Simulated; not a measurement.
# Na2Ta2Ge2O10, a composed functional: a self-consistent calculation at fixed positions

Program: an electronic-structure code (development build), plane waves with its own PAW datasets. The cell matches entry 2102920 of the Crystallography Open Database, at 1.048 times its volume per atom.

## Input

Lengths are in Å, energies in eV and positions fractional. Keys for the starting density, mixing and convergence are left out.

```yaml
crystal:
  lattice:
    - [3.480521, 4.536256, 0.0]
    - [3.480521, -4.536256, 0.0]
    - [3.16701, 0.0, -6.835858]
  atoms:
    - { symbol: Na, position: [0.32594, 0.67406, 0.25] }
    - { symbol: Na, position: [0.67406, 0.32594, 0.75] }
    - { symbol: Ta, position: [0.0, 0.0, 0.0] }
    - { symbol: Ta, position: [0.0, 0.0, 0.5] }
    - { symbol: Ge, position: [0.31758, 0.68242, 0.75] }
    - { symbol: Ge, position: [0.68242, 0.31758, 0.25] }
    - { symbol: O, position: [0.06634, 0.93366, 0.25] }
    - { symbol: O, position: [0.93366, 0.06634, 0.75] }
    - { symbol: O, position: [0.63408, 0.75742, 0.58882] }
    - { symbol: O, position: [0.24258, 0.36592, 0.91118] }
    - { symbol: O, position: [0.36592, 0.24258, 0.41118] }
    - { symbol: O, position: [0.75742, 0.63408, 0.08882] }
    - { symbol: O, position: [0.30306, 0.89238, 0.88763] }
    - { symbol: O, position: [0.10762, 0.69694, 0.61237] }
    - { symbol: O, position: [0.69694, 0.10762, 0.11237] }
    - { symbol: O, position: [0.89238, 0.30306, 0.38763] }
kpoints:
  mp_grid: { grid: [4, 4, 3], shift: [0.0, 0.0, 0.5] }
magnetization:
  spin_polarized: false
scf:
  occupations: { method: fermi_dirac }
  lower_state_search: "off"
hamiltonian:
  pseudopotentials: { kind: paw }
  xc: { exchange: r2scan, correlation: pbe }
basis:
  ecutwfc: 500
```

## Result

- Free energy: -37166.7891 eV per cell, -2322.9243 eV per atom (its zero depends on the PAW datasets)
- Energy extrapolated to zero smearing: -37166.7891 eV per cell
- Valence electrons: 132
- k-points at the start of the run: 17
- Spin: not polarised

Electrons near each atom are the smooth valence density's integral over a sphere (radii in Å: Na 1.40, Ta 1.40, Ge 1.40, O 0.95). The spheres may overlap, only waves up to 11 Å⁻¹ are summed, and the values aren't ionic charges.

| Atom | Electrons |
|---|---|
| Na 1 | 8.27 |
| Na 2 | 8.27 |
| Ta 3 | 11.55 |
| Ta 4 | 11.55 |
| Ge 5 | 14.65 |
| Ge 6 | 14.65 |
| O 7 | 5.83 |
| O 8 | 5.83 |
| O 9 | 5.82 |
| O 10 | 5.82 |
| O 11 | 5.82 |
| O 12 | 5.82 |
| O 13 | 5.81 |
| O 14 | 5.81 |
| O 15 | 5.81 |
| O 16 | 5.81 |

Long-wave Fourier components of the smooth valence density, as its integral over the cell times exp(-iG·r), in electrons:

| h k l | d, Å | Re | Im |
|---|---|---|---|
| 0 1 0 | 5.184 | 10.8 | 0.00 |
| 1 0 0 | 5.184 | 10.8 | 0.00 |
| 0 1 1 | 5.054 | -13.0 | 0.00 |
| 1 0 1 | 5.054 | 13.0 | 0.00 |
| 1 -1 0 | 4.536 | -1.31 | 0.00 |
| 1 -1 1 | 3.780 | -12.1 | 0.00 |
| 1 -1 -1 | 3.780 | 12.1 | 0.00 |
| 0 1 -1 | 3.579 | 15.9 | 0.00 |
| 1 0 -1 | 3.579 | -15.9 | 0.00 |
| 0 1 2 | 3.453 | 36.8 | 0.00 |
| 1 0 2 | 3.453 | 36.8 | 0.00 |
| 0 0 2 | 3.418 | -17.9 | 0.00 |
| 1 1 0 | 3.158 | 47.4 | 0.00 |
| 1 1 2 | 3.043 | -27.4 | 0.00 |

This state isn't known to be the ground state.
